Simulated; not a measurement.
# Si4Cu4Nd3, r2SCAN: a self-consistent calculation at fixed positions

Program: an electronic-structure code (development build), plane waves with its own PAW datasets. The cell is a known structure type with other elements put in, then strained and with its atoms displaced. It was generated, and needn't be a real material.

## Input

Lengths are in Å, energies in eV and positions fractional. Keys for the starting density, mixing and convergence are left out.

```yaml
crystal:
  lattice:
    - [-0.084215, 0.049652, 4.173632]
    - [-0.142976, -6.416982, -0.078605]
    - [7.175894, 3.333567, -2.187293]
  atoms:
    - { symbol: Si, position: [0.220518, 0.699646, 0.412711] }
    - { symbol: Si, position: [0.762834, 0.265976, 0.565354] }
    - { symbol: Cu, position: [0.363558, 0.14488, 0.674043] }
    - { symbol: Cu, position: [0.685951, 0.874714, 0.341819] }
    - { symbol: Cu, position: [0.323107, 0.517539, 0.670927] }
    - { symbol: Cu, position: [0.646583, 0.471766, 0.325642] }
    - { symbol: Si, position: [0.507788, 0.869241, 0.012217] }
    - { symbol: Si, position: [0.477519, 0.153254, 0.986365] }
    - { symbol: Nd, position: [0.127316, 0.132608, 0.252671] }
    - { symbol: Nd, position: [0.882088, 0.883014, 0.755315] }
    - { symbol: Nd, position: [0.012662, 0.48912, 0.991237] }
kpoints:
  mp_grid: { grid: [5, 3, 3], shift: [0.0, 0.0, 0.0] }
magnetization:
  spin_polarized: false
scf:
  occupations: { method: gaussian, width: 0.2187 }
hamiltonian:
  pseudopotentials: { kind: paw }
  xc: r2scan
basis:
  ecutwfc: 500
```

## Result

- Free energy: -51112.4503 eV per cell, -4646.5864 eV per atom (its zero depends on the PAW datasets)
- Energy extrapolated to zero smearing: -51112.0231 eV per cell
- Valence electrons: 134
- k-points at the start of the run: 23
- Spin: not polarised

Electrons near each atom are the smooth valence density's integral over a sphere (radii in Å: Si 1.40, Cu 1.40, Nd 1.40). The spheres may overlap, only waves up to 11 Å⁻¹ are summed, and the values aren't ionic charges.

| Atom | Electrons |
|---|---|
| Si 1 | 3.40 |
| Si 2 | 3.51 |
| Cu 3 | 18.80 |
| Cu 4 | 18.80 |
| Cu 5 | 18.64 |
| Cu 6 | 18.74 |
| Si 7 | 4.01 |
| Si 8 | 4.11 |
| Nd 9 | 11.70 |
| Nd 10 | 11.69 |
| Nd 11 | 11.55 |

Long-wave Fourier components of the smooth valence density, as its integral over the cell times exp(-iG·r), in electrons:

| h k l | d, Å | Re | Im |
|---|---|---|---|
| 0 0 1 | 7.053 | -22.0 | 1.00 |
| 0 1 -1 | 5.936 | -7.21 | 0.03 |
| 0 1 0 | 5.742 | -4.40 | -4.52 |
| 1 0 -1 | 4.044 | -12.9 | -1.25 |
| 1 0 0 | 3.955 | -16.1 | -0.23 |
| 0 1 -2 | 3.874 | 8.72 | 0.66 |
| 0 1 1 | 3.714 | 5.72 | -0.57 |
| 1 -1 0 | 3.537 | 24.2 | 1.38 |
| 0 0 2 | 3.526 | -35.7 | 3.11 |
| 1 1 -1 | 3.456 | 24.9 | -1.05 |
| 0 2 -1 | 3.205 | -21.7 | 0.65 |
| 1 0 -2 | 3.185 | 52.2 | -0.91 |
| 1 1 -2 | 3.176 | -17.3 | -4.48 |
| 1 -1 -1 | 3.175 | -16.8 | 3.19 |

This state isn't known to be the ground state.
